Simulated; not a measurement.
# O8Y4Pr2, a composed functional: a self-consistent calculation at fixed positions

Program: an electronic-structure code (development build), plane waves with its own PAW datasets. The cell is a known structure type with other elements put in, at an estimated volume. It was generated, and needn't be a real material.

## Input

Lengths are in Å, energies in eV and positions fractional. Keys for the starting density, mixing and convergence are left out.

```yaml
crystal:
  lattice:
    - [5.973951, 0.0, 0.0]
    - [0.0, 10.029226, 0.0]
    - [0.0, 0.0, 3.501781]
  atoms:
    - { symbol: O, position: [0.355, 0.3089, 0.0] }
    - { symbol: O, position: [0.645, 0.6911, 0.0] }
    - { symbol: O, position: [0.855, 0.1911, 0.0] }
    - { symbol: O, position: [0.145, 0.8089, 0.0] }
    - { symbol: "Y", position: [0.0643, 0.32083, 0.5] }
    - { symbol: "Y", position: [0.9357, 0.67917, 0.5] }
    - { symbol: "Y", position: [0.5643, 0.17917, 0.5] }
    - { symbol: "Y", position: [0.4357, 0.82083, 0.5] }
    - { symbol: Pr, position: [0.0, 0.0, 0.0] }
    - { symbol: Pr, position: [0.5, 0.5, 0.0] }
    - { symbol: O, position: [0.2291, 0.0469, 0.5] }
    - { symbol: O, position: [0.7709, 0.9531, 0.5] }
    - { symbol: O, position: [0.7291, 0.4531, 0.5] }
    - { symbol: O, position: [0.2709, 0.5469, 0.5] }
kpoints:
  mp_grid: { grid: [3, 2, 5], shift: [0.5, 0.5, 0.5] }
magnetization:
  spin_polarized: false
scf:
  occupations: { method: fermi_dirac }
  lower_state_search: "off"
hamiltonian:
  pseudopotentials: { kind: paw }
  xc: { exchange: { rpw86: 0.38, pbe: 0.62 }, correlation: lyp }
basis:
  ecutwfc: 420
```

## Result

- Free energy: -33935.2200 eV per cell, -2423.9443 eV per atom (its zero depends on the PAW datasets)
- Energy extrapolated to zero smearing: -33934.8865 eV per cell
- Valence electrons: 118
- k-points at the start of the run: 6
- Spin: not polarised

Electrons near each atom are the smooth valence density's integral over a sphere (radii in Å: O 0.95, Y 1.40, Pr 1.40). The spheres may overlap, only waves up to 11 Å⁻¹ are summed, and the values aren't ionic charges.

| Atom | Electrons |
|---|---|
| O 1 | 5.74 |
| O 2 | 5.74 |
| O 3 | 5.74 |
| O 4 | 5.74 |
| Y 5 | 8.88 |
| Y 6 | 8.88 |
| Y 7 | 8.88 |
| Y 8 | 8.88 |
| Pr 9 | 10.93 |
| Pr 10 | 10.93 |
| O 11 | 5.70 |
| O 12 | 5.70 |
| O 13 | 5.70 |
| O 14 | 5.70 |

Long-wave Fourier components of the smooth valence density, as its integral over the cell times exp(-iG·r), in electrons:

| h k l | d, Å | Re | Im |
|---|---|---|---|
| 1 1 0 | 5.132 | 13.6 | 0.00 |
| 1 -1 0 | 5.132 | 13.6 | 0.00 |
| 0 2 0 | 5.015 | 0.69 | 0.00 |
| 1 2 0 | 3.841 | 7.72 | 0.00 |
| 1 -2 0 | 3.841 | -7.72 | 0.00 |
| 0 0 1 | 3.502 | -10.6 | 0.00 |
| 2 0 0 | 2.987 | 3.65 | 0.00 |
| 1 3 0 | 2.917 | 21.0 | 0.00 |
| 1 -3 0 | 2.917 | 21.0 | 0.00 |
| 1 1 1 | 2.893 | 20.4 | 0.00 |
| 1 1 -1 | 2.893 | 20.4 | 0.00 |
| 1 -1 1 | 2.893 | 20.4 | 0.00 |
| 1 -1 -1 | 2.893 | 20.4 | 0.00 |
| 0 2 1 | 2.871 | -4.52 | 0.00 |

This state isn't known to be the ground state.
